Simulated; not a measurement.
# Sn2S2Ti3, PBEsol with spin-orbit coupling: a self-consistent calculation at fixed positions

Program: an electronic-structure code (development build), plane waves with its own PAW datasets. The cell is a known structure type with other elements put in, at an estimated volume. It was generated, and needn't be a real material.

## Input

Lengths are in Å, energies in eV and positions fractional. Keys for the starting density, mixing and convergence are left out.

```yaml
crystal:
  lattice:
    - [2.82217035, 1.62938029, 4.54385008]
    - [-2.82217035, 1.62938029, 4.54385008]
    - [0.0, -3.25875958, 4.54385008]
  atoms:
    - { symbol: Sn, position: [0.5, 0.5, 0.5] }
    - { symbol: S, position: [0.2178, 0.2178, 0.2178] }
    - { symbol: S, position: [0.7822, 0.7822, 0.7822] }
    - { symbol: Ti, position: [0.5, 0.5, 0.0], spin: 1, spin_axis: [0.50472, 0.2914, 0.81262] }
    - { symbol: Ti, position: [0.0, 0.5, 0.5], spin: 1, spin_axis: [0.50472, 0.2914, 0.81262] }
    - { symbol: Ti, position: [0.5, 0.0, 0.5], spin: 1, spin_axis: [0.50472, 0.2914, 0.81262] }
    - { symbol: Sn, position: [0.0, 0.0, 0.0] }
kpoints:
  mp_grid: { grid: [4, 4, 4], shift: [0.5, 0.5, 0.5] }
magnetization:
  noncollinear: true
  spin_orbit: true
scf:
  occupations: { method: cold, width: 0.0602 }
hamiltonian:
  pseudopotentials: { kind: paw_fr }
  xc: pbesol
basis:
  ecutwfc: 420
```

## Result

- Free energy: -21100.2479 eV per cell, -3014.3211 eV per atom (its zero depends on the PAW datasets)
- Energy extrapolated to zero smearing: -21100.2486 eV per cell
- Valence electrons: 76
- k-points at the start of the run: 20
- Spin: spinor wavefunctions, with every site's spin moment under 0.01 μB

Electrons near each atom are the smooth valence density's integral over a sphere (radii in Å: Sn 1.40, S 1.32, Ti 1.40). The spheres may overlap, only waves up to 11 Å⁻¹ are summed, and the values aren't ionic charges.

| Atom | Electrons |
|---|---|
| Sn 1 | 12.45 |
| S 2 | 5.61 |
| S 3 | 5.61 |
| Ti 4 | 11.41 |
| Ti 5 | 11.41 |
| Ti 6 | 11.41 |
| Sn 7 | 12.42 |

Long-wave Fourier components of the smooth valence density, as its integral over the cell times exp(-iG·r), in electrons:

| h k l | d, Å | Re | Im |
|---|---|---|---|
| 1 0 0 | 4.601 | -7.82 | 0.00 |
| 0 0 1 | 4.601 | -7.82 | 0.00 |
| 0 1 0 | 4.601 | -7.82 | 0.00 |
| 1 1 1 | 4.544 | 23.6 | 0.00 |
| 0 1 1 | 3.972 | 4.24 | 0.00 |
| 1 1 0 | 3.972 | 4.24 | 0.00 |
| 1 0 1 | 3.972 | 4.24 | 0.00 |
| 1 0 -1 | 2.822 | 13.2 | 0.00 |
| 1 -1 0 | 2.822 | 13.2 | 0.00 |
| 0 1 -1 | 2.822 | 13.2 | 0.00 |
| 2 1 1 | 2.796 | 11.6 | 0.00 |
| 1 1 2 | 2.796 | 11.6 | 0.00 |
| 1 2 1 | 2.796 | 11.6 | 0.00 |
| 1 -1 -1 | 2.406 | 18.3 | 0.00 |

This state isn't known to be the ground state.
